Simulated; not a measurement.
# F6CdPd, B3LYP5: a self-consistent calculation at fixed positions

Program: an electronic-structure code (development build), plane waves with its own PAW datasets. The cell is a known structure type with other elements put in, at an estimated volume. It was generated, and needn't be a real material.

## Input

Lengths are in Å, energies in eV and positions fractional. Keys for the starting density, mixing and convergence are left out.

```yaml
crystal:
  lattice:
    - [5.089778, 0.0, 0.0]
    - [-2.544889, 4.407879, 0.0]
    - [-2.544889, 1.469293, 4.847451]
  atoms:
    - { symbol: F, position: [0.248, 0.085, 0.787] }
    - { symbol: F, position: [0.915, 0.376, 0.787] }
    - { symbol: F, position: [0.624, 0.752, 0.787] }
    - { symbol: F, position: [0.752, 0.915, 0.213] }
    - { symbol: F, position: [0.085, 0.624, 0.213] }
    - { symbol: F, position: [0.376, 0.248, 0.213] }
    - { symbol: Cd, position: [0.5, 0.5, 0.5] }
    - { symbol: Pd, position: [0.0, 0.0, 0.0] }
kpoints:
  mp_grid: { grid: [3, 3, 2], shift: [0, 0, 0] }
magnetization:
  spin_polarized: false
scf:
  occupations: { method: gaussian, width: 0.0141 }
hamiltonian:
  pseudopotentials: { kind: paw }
  xc: b3lyp5
basis:
  ecutwfc: 420
```

## Result

The hybrid ran on the mesh above. Its free energy and density were then corrected to a 4×4×4 mesh, by adding the change that a BLYP run showed between the two meshes.

- Free energy: -20099.5809 eV per cell, -2512.4476 eV per atom (its zero depends on the PAW datasets)
- Valence electrons: 80
- k-points at the start of the run: 10
- Spin: not polarised

Electrons near each atom are the smooth valence density's integral over a sphere (radii in Å: F 0.96, Cd 1.40, Pd 1.40). The spheres may overlap, only waves up to 11 Å⁻¹ are summed, and the values aren't ionic charges.

| Atom | Electrons |
|---|---|
| F 1 | 6.74 |
| F 2 | 6.74 |
| F 3 | 6.74 |
| F 4 | 6.74 |
| F 5 | 6.74 |
| F 6 | 6.74 |
| Cd 7 | 18.61 |
| Pd 8 | 18.22 |

Long-wave Fourier components of the smooth valence density, as its integral over the cell times exp(-iG·r), in electrons:

| h k l | d, Å | Re | Im |
|---|---|---|---|
| 0 0 1 | 4.848 | 6.84 | 0.00 |
| 1 0 0 | 4.218 | -0.12 | 0.00 |
| 1 -1 -1 | 4.218 | -0.12 | 0.00 |
| 0 1 0 | 4.218 | -0.12 | 0.00 |
| 1 0 -1 | 3.769 | 31.0 | 0.00 |
| 1 -1 0 | 3.769 | 31.0 | 0.00 |
| 0 1 1 | 3.769 | 31.0 | 0.00 |
| 0 1 -1 | 2.805 | 21.7 | 0.00 |
| 1 0 1 | 2.805 | 21.7 | 0.00 |
| 1 -1 -2 | 2.805 | 21.7 | 0.00 |
| 2 -1 -1 | 2.545 | 7.33 | 0.00 |
| 1 1 0 | 2.545 | 7.33 | 0.00 |
| 1 -2 -1 | 2.545 | 7.33 | 0.00 |
| 1 0 -2 | 2.428 | -2.69 | 0.00 |

This state isn't known to be the ground state.
